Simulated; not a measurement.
# RbDyCs2F6, PBE: a self-consistent calculation at fixed positions

Program: an electronic-structure code (development build), plane waves with its own PAW datasets. The cell is strained, with displaced atoms. It was generated, and needn't be a real material.

## Input

Lengths are in Å, energies in eV and positions fractional. Keys for the starting density, mixing and convergence are left out.

```yaml
crystal:
  lattice:
    - [-0.082574, 4.972697, 5.042652]
    - [4.766211, 0.006833, 4.953244]
    - [4.734222, 4.851301, 0.038822]
  atoms:
    - { symbol: Rb, position: [0.492791, 0.50901, 0.495031] }
    - { symbol: Dy, position: [0.000552, 0.013753, 0.973897] }
    - { symbol: Cs, position: [0.2386, 0.263703, 0.255949] }
    - { symbol: Cs, position: [0.762907, 0.742497, 0.741007] }
    - { symbol: F, position: [0.782261, 0.229691, 0.21] }
    - { symbol: F, position: [0.233772, 0.774725, 0.228369] }
    - { symbol: F, position: [0.230123, 0.775132, 0.760598] }
    - { symbol: F, position: [0.772201, 0.231557, 0.768417] }
    - { symbol: F, position: [0.224942, 0.225444, 0.762362] }
    - { symbol: F, position: [0.788115, 0.780121, 0.214642] }
kpoints:
  mp_grid: { grid: [3, 3, 3], shift: [0.0, 0.5, 0.5] }
magnetization:
  spin_polarized: false
scf:
  occupations: { method: fermi_dirac }
  lower_state_search: "off"
hamiltonian:
  pseudopotentials: { kind: paw }
  xc: pbe
basis:
  ecutwfc: 420
```

## Result

- Free energy: -30075.6118 eV per cell, -3007.5612 eV per atom (its zero depends on the PAW datasets)
- Energy extrapolated to zero smearing: -30075.1836 eV per cell
- Valence electrons: 89
- k-points at the start of the run: 14
- Spin: not polarised

Electrons near each atom are the smooth valence density's integral over a sphere (radii in Å: Rb 1.40, Dy 1.40, Cs 1.40, F 0.96). The spheres may overlap, only waves up to 11 Å⁻¹ are summed, and the values aren't ionic charges.

| Atom | Electrons |
|---|---|
| Rb 1 | 7.52 |
| Dy 2 | 17.99 |
| Cs 3 | 6.68 |
| Cs 4 | 6.67 |
| F 5 | 6.70 |
| F 6 | 6.67 |
| F 7 | 6.71 |
| F 8 | 6.71 |
| F 9 | 6.70 |
| F 10 | 6.69 |

Long-wave Fourier components of the smooth valence density, as its integral over the cell times exp(-iG·r), in electrons:

| h k l | d, Å | Re | Im |
|---|---|---|---|
| 1 0 0 | 5.760 | 17.4 | -0.62 |
| 1 1 1 | 5.630 | 16.6 | 1.13 |
| 0 1 0 | 5.625 | 15.0 | -1.10 |
| 0 0 1 | 5.574 | 14.8 | 2.80 |
| 1 1 0 | 4.977 | 25.2 | -1.75 |
| 1 0 1 | 4.906 | 24.5 | 4.22 |
| 0 1 1 | 4.790 | 24.9 | 0.81 |
| 2 1 1 | 3.540 | 16.3 | 2.00 |
| 1 0 -1 | 3.469 | 15.8 | 0.06 |
| 1 -1 0 | 3.468 | 15.4 | 1.72 |
| 0 1 -1 | 3.450 | 15.0 | -3.98 |
| 1 2 1 | 3.434 | 15.7 | -1.40 |
| 1 1 2 | 3.388 | 14.6 | 3.17 |
| 2 1 0 | 3.023 | 5.08 | -0.98 |

This state isn't known to be the ground state.
